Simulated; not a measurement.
# Cl7Br5Sb, r2SCAN: a self-consistent calculation at fixed positions

Program: an electronic-structure code (development build), plane waves with its own PAW datasets. The cell is a crystal's, with a point defect. It was generated, and needn't be a real material.

## Input

Lengths are in Å, energies in eV and positions fractional. Keys for the starting density, mixing and convergence are left out.

```yaml
crystal:
  lattice:
    - [6.977331, 0.044577, 0.021926]
    - [1.133714, 6.923047, 0.033061]
    - [0.950009, 0.162854, 7.458441]
  atoms:
    - { symbol: Cl, position: [0.72564, 0.713101, 0.435561] }
    - { symbol: Cl, position: [0.278044, 0.306393, 0.575379] }
    - { symbol: Cl, position: [0.853666, 0.232811, 0.488913] }
    - { symbol: Cl, position: [0.172498, 0.755028, 0.518147] }
    - { symbol: Br, position: [0.514136, 0.261626, 0.905823] }
    - { symbol: Br, position: [0.50632, 0.755423, 0.081232] }
    - { symbol: Sb, position: [0.994427, 0.495294, 0.490505] }
    - { symbol: Br, position: [0.679323, 0.219774, 0.176306] }
    - { symbol: Br, position: [0.331819, 0.769287, 0.83166] }
    - { symbol: Br, position: [0.010589, 0.991057, 0.008796] }
    - { symbol: Cl, position: [0.111166, 0.489723, 0.198918] }
    - { symbol: Cl, position: [0.911361, 0.536324, 0.786384] }
    - { symbol: Cl, position: [0.684009, 0.004296, 0.601007] }
kpoints:
  mp_grid: { grid: [3, 3, 3], shift: [0.0, 0.0, 0.0] }
magnetization:
  spin_polarized: false
scf:
  occupations: { method: fermi_dirac }
  lower_state_search: "off"
hamiltonian:
  pseudopotentials: { kind: paw }
  xc: r2scan
basis:
  ecutwfc: 500
```

## Result

- Free energy: -28049.2504 eV per cell, -2157.6346 eV per atom (its zero depends on the PAW datasets)
- Energy extrapolated to zero smearing: -28049.1779 eV per cell
- Valence electrons: 99
- k-points at the start of the run: 14
- Spin: not polarised

Electrons near each atom are the smooth valence density's integral over a sphere (radii in Å: Cl 1.28, Br 1.40, Sb 1.40). The spheres may overlap, only waves up to 11 Å⁻¹ are summed, and the values aren't ionic charges.

| Atom | Electrons |
|---|---|
| Cl 1 | 6.29 |
| Cl 2 | 6.27 |
| Cl 3 | 6.40 |
| Cl 4 | 6.24 |
| Br 5 | 5.90 |
| Br 6 | 5.99 |
| Sb 7 | 13.65 |
| Br 8 | 5.87 |
| Br 9 | 5.91 |
| Br 10 | 5.85 |
| Cl 11 | 6.31 |
| Cl 12 | 6.33 |
| Cl 13 | 6.17 |

Long-wave Fourier components of the smooth valence density, as its integral over the cell times exp(-iG·r), in electrons:

| h k l | d, Å | Re | Im |
|---|---|---|---|
| 0 0 1 | 7.455 | -16.7 | 3.71 |
| 0 1 0 | 6.913 | -14.3 | 1.11 |
| 1 0 0 | 6.826 | 14.0 | 5.19 |
| 1 0 1 | 5.376 | -14.0 | -6.73 |
| 1 1 0 | 5.311 | -10.4 | 6.09 |
| 0 1 1 | 5.134 | 10.9 | 3.70 |
| 0 1 -1 | 5.006 | 13.5 | -1.56 |
| 1 0 -1 | 4.750 | -20.5 | -1.95 |
| 1 1 1 | 4.583 | 17.5 | -4.26 |
| 1 -1 0 | 4.503 | -22.6 | 5.89 |
| 1 1 -1 | 4.107 | 17.6 | -1.89 |
| 1 -1 1 | 3.971 | 15.5 | -4.76 |
| 1 -1 -1 | 3.748 | 4.12 | -3.63 |
| 0 0 2 | 3.727 | 21.1 | -4.45 |

This state isn't known to be the ground state.
